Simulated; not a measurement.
# S8Tb4K2Cu2, PBE: a self-consistent calculation at fixed positions

Program: an electronic-structure code (development build), plane waves with its own PAW datasets. The cell is strained, with displaced atoms. It was generated, and needn't be a real material.

## Input

Lengths are in Å, energies in eV and positions fractional. Keys for the starting density, mixing and convergence are left out.

```yaml
crystal:
  lattice:
    - [3.98147, -0.010519, 0.016113]
    - [2.00853, -6.695718, 0.000576]
    - [-0.055674, -0.015281, -13.802698]
  atoms:
    - { symbol: S, position: [0.483032, 0.14241, 0.741454] }
    - { symbol: S, position: [0.608886, 0.849169, 0.248558] }
    - { symbol: Tb, position: [0.375814, 0.257869, 0.931331] }
    - { symbol: Tb, position: [0.672682, 0.716665, 0.435985] }
    - { symbol: Tb, position: [0.663784, 0.71626, 0.055719] }
    - { symbol: Tb, position: [0.3754, 0.253607, 0.548537] }
    - { symbol: K, position: [0.141653, 0.769618, 0.749756] }
    - { symbol: K, position: [0.887103, 0.230099, 0.249996] }
    - { symbol: Cu, position: [0.866628, 0.314915, 0.751784] }
    - { symbol: Cu, position: [0.16233, 0.693747, 0.257651] }
    - { symbol: S, position: [0.275437, 0.466514, 0.39429] }
    - { symbol: S, position: [0.716864, 0.538573, 0.885151] }
    - { symbol: S, position: [0.75272, 0.503273, 0.605054] }
    - { symbol: S, position: [0.238776, 0.462432, 0.104874] }
    - { symbol: S, position: [0.9882, 0.002748, 0.006756] }
    - { symbol: S, position: [0.007843, 0.994261, 0.495492] }
kpoints:
  mp_grid: { grid: [5, 3, 2], shift: [0.5, 0.5, 0.5] }
magnetization:
  spin_polarized: false
scf:
  occupations: { method: fermi_dirac }
  lower_state_search: "off"
hamiltonian:
  pseudopotentials: { kind: paw }
  xc: pbe
basis:
  ecutwfc: 420
```

## Result

- Free energy: -63321.7946 eV per cell, -3957.6122 eV per atom (its zero depends on the PAW datasets)
- Energy extrapolated to zero smearing: -63320.1931 eV per cell
- Valence electrons: 180
- k-points at the start of the run: 15
- Spin: not polarised

Electrons near each atom are the smooth valence density's integral over a sphere (radii in Å: S 1.32, Tb 1.40, K 1.40, Cu 1.40). The spheres may overlap, only waves up to 11 Å⁻¹ are summed, and the values aren't ionic charges.

| Atom | Electrons |
|---|---|
| S 1 | 5.45 |
| S 2 | 5.49 |
| Tb 3 | 16.85 |
| Tb 4 | 16.92 |
| Tb 5 | 16.88 |
| Tb 6 | 16.92 |
| K 7 | 7.86 |
| K 8 | 7.85 |
| Cu 9 | 18.71 |
| Cu 10 | 18.69 |
| S 11 | 5.50 |
| S 12 | 5.42 |
| S 13 | 5.42 |
| S 14 | 5.40 |
| S 15 | 5.33 |
| S 16 | 5.37 |

Long-wave Fourier components of the smooth valence density, as its integral over the cell times exp(-iG·r), in electrons:

| h k l | d, Å | Re | Im |
|---|---|---|---|
| 0 0 1 | 13.802 | -1.65 | -0.43 |
| 0 0 2 | 6.901 | 2.69 | 5.83 |
| 0 1 0 | 6.690 | -23.2 | -1.04 |
| 0 1 1 | 6.026 | 46.8 | 1.47 |
| 0 1 -1 | 6.015 | -47.0 | 0.05 |
| 0 1 2 | 4.809 | 4.22 | -3.11 |
| 0 1 -2 | 4.798 | 6.04 | 0.43 |
| 0 0 3 | 4.601 | -1.15 | -2.13 |
| 1 1 0 | 3.822 | -12.9 | 0.86 |
| 1 0 0 | 3.811 | -5.21 | 4.05 |
| 0 1 3 | 3.795 | 22.0 | 12.4 |
| 0 1 -3 | 3.787 | -22.3 | 3.57 |
| 1 1 -1 | 3.690 | -11.4 | -1.18 |
| 1 0 -1 | 3.681 | 7.12 | 3.16 |

This state isn't known to be the ground state.
